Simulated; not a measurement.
# AlMg, r2SCAN: a self-consistent calculation at fixed positions

Program: an electronic-structure code (development build), plane waves with its own PAW datasets. The system is an isolated atom, molecule or cluster in a periodic box.

## Input

Lengths are in Å, energies in eV and positions fractional. Keys for the starting density, mixing and convergence are left out.

```yaml
crystal:
  lattice:
    - [13.072952, 0.0, 0.0]
    - [0.0, 12.116144, 0.0]
    - [0.0, 0.0, 11.968291]
  atoms:
    - { symbol: Al, position: [0.569523526, 0.547909662, 0.476535598], spin: 2.0 }
    - { symbol: Mg, position: [0.430476474, 0.452090338, 0.523464402] }
kpoints:
  mp_grid: { grid: [1, 1, 1], shift: [0.0, 0.0, 0.0] }
magnetization:
  spin_polarized: true
scf:
  occupations: { method: fermi_dirac }
hamiltonian:
  pseudopotentials: { kind: paw }
  xc: r2scan
basis:
  ecutwfc: 500
total_charge: 1
```

## Result

- Free energy: -2456.5829 eV per cell, -1228.2915 eV per atom (its zero depends on the PAW datasets)
- Energy extrapolated to zero smearing: -2456.5821 eV per cell
- Valence electrons: 12
- k-points at the start of the run: 1
- Spin: collinear, with every site's spin moment under 0.01 μB

Electrons near each atom are the smooth valence density's integral over a sphere (radii in Å: Al 1.40, Mg 1.40). The spheres may overlap, only waves up to 11 Å⁻¹ are summed, and the values aren't ionic charges.

| Atom | Electrons |
|---|---|
| Al 1 | 1.69 |
| Mg 2 | 8.87 |

Long-wave Fourier components of the smooth valence density, as its integral over the cell times exp(-iG·r), in electrons:

| h k l | d, Å | Re | Im |
|---|---|---|---|
| 1 0 0 | 13.073 | -10.5 | -2.83 |
| 0 1 0 | 12.116 | -11.1 | -1.98 |
| 0 0 1 | 11.968 | -11.4 | 0.98 |
| 1 1 0 | 8.886 | 8.33 | 4.55 |
| 1 -1 0 | 8.886 | 11.1 | 0.90 |
| 1 0 1 | 8.828 | 10.8 | 1.90 |
| 1 0 -1 | 8.828 | 9.35 | 3.71 |
| 0 1 1 | 8.515 | 11.0 | 1.02 |
| 0 1 -1 | 8.515 | 10.1 | 2.90 |
| 1 1 1 | 7.135 | -8.99 | -3.75 |
| 1 1 -1 | 7.135 | -6.91 | -5.26 |
| 1 -1 1 | 7.135 | -10.9 | 0.08 |
| 1 -1 -1 | 7.135 | -10.4 | -1.87 |
| 2 0 0 | 6.537 | 6.90 | 5.20 |

This state isn't known to be the ground state.
